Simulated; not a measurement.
# B2, a composed functional: a self-consistent calculation at fixed positions

Program: an electronic-structure code (development build), plane waves with its own PAW datasets. The system is an isolated atom, molecule or cluster in a periodic box.

## Input

Lengths are in Å, energies in eV and positions fractional. Keys for the starting density, mixing and convergence are left out.

```yaml
crystal:
  lattice:
    - [12.82096, 0.0, 0.0]
    - [0.0, 9.930917, 0.0]
    - [0.0, 0.0, 11.586676]
  atoms:
    - { symbol: B, position: [0.996964, 0.574878, 0.073584] }
    - { symbol: B, position: [0.897802, 0.594185, 0.13132] }
kpoints:
  mp_grid: { grid: [1, 1, 1], shift: [0.0, 0.0, 0.0] }
magnetization:
  spin_polarized: false
scf:
  occupations: { method: fermi_dirac }
  lower_state_search: "off"
hamiltonian:
  pseudopotentials: { kind: paw }
  xc: { exchange: { slater: 0.81, rpbe: 0.19 }, correlation: lyp }
basis:
  ecutwfc: 420
```

## Result

- Free energy: -284.4377 eV per cell, -142.2189 eV per atom (its zero depends on the PAW datasets)
- Energy extrapolated to zero smearing: -284.2976 eV per cell
- Valence electrons: 6
- k-points at the start of the run: 1
- Spin: not polarised

Electrons near each atom are the smooth valence density's integral over a sphere (radii in Å: B 1.15). The spheres may overlap, only waves up to 11 Å⁻¹ are summed, and the values aren't ionic charges.

| Atom | Electrons |
|---|---|
| B 1 | 2.52 |
| B 2 | 2.52 |

Long-wave Fourier components of the smooth valence density, as its integral over the cell times exp(-iG·r), in electrons:

| h k l | d, Å | Re | Im |
|---|---|---|---|
| 1 0 0 | 12.821 | 5.13 | 1.76 |
| 0 0 1 | 11.587 | 4.42 | -3.32 |
| 0 1 0 | 9.931 | -4.73 | 2.78 |
| 1 0 1 | 8.596 | 5.03 | -1.63 |
| 1 0 -1 | 8.596 | 2.65 | 3.90 |
| 1 1 0 | 7.851 | -4.95 | 1.01 |
| 1 -1 0 | 7.851 | -3.17 | -3.69 |
| 0 1 1 | 7.540 | -1.93 | 4.61 |
| 0 1 -1 | 7.540 | -5.08 | -0.57 |
| 1 1 1 | 6.500 | -3.24 | 3.65 |
| 1 1 -1 | 6.500 | -4.03 | -1.91 |
| 1 -1 1 | 6.500 | -4.69 | -1.04 |
| 1 -1 -1 | 6.500 | -0.27 | -4.18 |
| 2 0 0 | 6.410 | 3.15 | 2.45 |

This state isn't known to be the ground state.
